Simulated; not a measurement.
# Sb3BAs2S4, a composed functional: a self-consistent calculation at fixed positions

Program: an electronic-structure code (development build), plane waves with its own PAW datasets. The cell is a crystal's, with a point defect. It was generated, and needn't be a real material.

## Input

Lengths are in Å, energies in eV and positions fractional. Keys for the starting density, mixing and convergence are left out.

```yaml
crystal:
  lattice:
    - [-0.029431, 3.849552, 0.009491]
    - [5.239704, -1.964733, -0.004231]
    - [-0.061642, 1.898045, -11.137153]
  atoms:
    - { symbol: Sb, position: [0.953227, 0.726842, 0.825461] }
    - { symbol: Sb, position: [0.044583, 0.268821, 0.181481] }
    - { symbol: Sb, position: [0.794851, 0.22716, 0.601243] }
    - { symbol: B, position: [0.185409, 0.785911, 0.397471] }
    - { symbol: As, position: [0.391608, 0.773742, 0.986446] }
    - { symbol: As, position: [0.59275, 0.22741, 0.019346] }
    - { symbol: S, position: [0.209291, 0.188412, 0.760921] }
    - { symbol: S, position: [0.781649, 0.811765, 0.241604] }
    - { symbol: S, position: [0.574542, 0.774004, 0.591475] }
    - { symbol: S, position: [0.399558, 0.230503, 0.40776] }
kpoints:
  mp_grid: { grid: [5, 4, 2], shift: [0.0, 0.0, 0.0] }
magnetization:
  spin_polarized: false
scf:
  occupations: { method: cold, width: 0.047 }
  lower_state_search: "off"
hamiltonian:
  pseudopotentials: { kind: paw }
  xc: { exchange: slater, correlation: pbe }
total_charge: 1
basis:
  ecutwfc: 420
```

## Result

- Free energy: -31868.7930 eV per cell, -3186.8793 eV per atom (its zero depends on the PAW datasets)
- Energy extrapolated to zero smearing: -31868.7926 eV per cell
- Valence electrons: 101
- k-points at the start of the run: 22
- Spin: not polarised

Electrons near each atom are the smooth valence density's integral over a sphere (radii in Å: Sb 1.40, B 1.15, As 1.40, S 1.32). The spheres may overlap, only waves up to 11 Å⁻¹ are summed, and the values aren't ionic charges.

| Atom | Electrons |
|---|---|
| Sb 1 | 12.96 |
| Sb 2 | 12.96 |
| Sb 3 | 12.95 |
| B 4 | 1.84 |
| As 5 | 13.95 |
| As 6 | 13.94 |
| S 7 | 5.16 |
| S 8 | 4.97 |
| S 9 | 5.05 |
| S 10 | 4.97 |

Long-wave Fourier components of the smooth valence density, as its integral over the cell times exp(-iG·r), in electrons:

| h k l | d, Å | Re | Im |
|---|---|---|---|
| 0 0 1 | 11.142 | 18.7 | 5.96 |
| 0 0 2 | 5.571 | 9.02 | -9.78 |
| 0 1 0 | 5.224 | 7.33 | -9.94 |
| 0 1 -1 | 4.738 | 11.8 | 7.63 |
| 0 1 1 | 4.722 | -12.3 | 8.56 |
| 0 1 -2 | 3.819 | 28.1 | -0.17 |
| 0 1 2 | 3.803 | -21.7 | -3.18 |
| 0 0 3 | 3.714 | 5.23 | 8.32 |
| 1 -1 0 | 3.584 | -13.6 | 2.86 |
| 1 -1 1 | 3.581 | 3.35 | -8.94 |
| 1 0 0 | 3.552 | 0.62 | 7.05 |
| 1 0 1 | 3.545 | -13.0 | -5.50 |
| 1 -1 -1 | 3.265 | -17.7 | 0.82 |
| 1 -1 2 | 3.257 | -2.97 | 7.69 |

This state isn't known to be the ground state.
